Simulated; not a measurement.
# Pt5Sr, PBE: a self-consistent calculation at fixed positions

Program: an electronic-structure code (development build), plane waves with its own PAW datasets. The cell is strained, with displaced atoms. It was generated, and needn't be a real material.

## Input

Lengths are in Å, energies in eV and positions fractional. Keys for the starting density, mixing and convergence are left out.

```yaml
crystal:
  lattice:
    - [5.465457, 0.005376, 0.016517]
    - [-2.728073, 4.703003, -0.010886]
    - [0.013356, -0.002453, 4.435543]
  atoms:
    - { symbol: Pt, position: [0.508853, 0.991442, 0.522349] }
    - { symbol: Pt, position: [0.467994, 0.477074, 0.539321] }
    - { symbol: Pt, position: [0.985212, 0.510626, 0.469503] }
    - { symbol: Pt, position: [0.318398, 0.643903, 0.999411] }
    - { symbol: Pt, position: [0.66285, 0.332786, 0.972622] }
    - { symbol: Sr, position: [0.98744, 0.983998, 0.998994] }
kpoints:
  mp_grid: { grid: [4, 4, 4], shift: [0.0, 0.0, 0.0] }
magnetization:
  spin_polarized: false
scf:
  occupations: { method: fermi_dirac }
  lower_state_search: "off"
hamiltonian:
  pseudopotentials: { kind: paw }
  xc: pbe
basis:
  ecutwfc: 420
```

## Result

- Free energy: -66161.9302 eV per cell, -11026.9884 eV per atom (its zero depends on the PAW datasets)
- Energy extrapolated to zero smearing: -66161.8513 eV per cell
- Valence electrons: 100
- k-points at the start of the run: 36
- Spin: not polarised

Electrons near each atom are the smooth valence density's integral over a sphere (radii in Å: Pt 1.40, Sr 1.40). The spheres may overlap, only waves up to 11 Å⁻¹ are summed, and the values aren't ionic charges.

| Atom | Electrons |
|---|---|
| Pt 1 | 17.04 |
| Pt 2 | 17.12 |
| Pt 3 | 17.05 |
| Pt 4 | 17.07 |
| Pt 5 | 17.09 |
| Sr 6 | 8.09 |

Long-wave Fourier components of the smooth valence density, as its integral over the cell times exp(-iG·r), in electrons:

| h k l | d, Å | Re | Im |
|---|---|---|---|
| 1 0 0 | 4.730 | -20.9 | -1.00 |
| 1 -1 0 | 4.722 | -20.9 | 0.15 |
| 0 1 0 | 4.706 | -23.6 | -0.81 |
| 0 0 1 | 4.436 | -6.70 | 5.25 |
| 1 0 1 | 3.243 | 4.38 | -7.48 |
| 1 -1 1 | 3.242 | 6.66 | 2.57 |
| 0 1 -1 | 3.229 | 0.96 | -0.09 |
| 1 0 -1 | 3.228 | 6.32 | 7.76 |
| 0 1 1 | 3.226 | 5.28 | -0.02 |
| 1 -1 -1 | 3.224 | 4.58 | -2.33 |
| 2 -1 0 | 2.733 | 14.2 | -5.49 |
| 1 1 0 | 2.723 | 12.7 | 6.33 |
| 1 -2 0 | 2.718 | 13.4 | 2.43 |
| 2 0 0 | 2.365 | 17.9 | 3.26 |

This state isn't known to be the ground state.
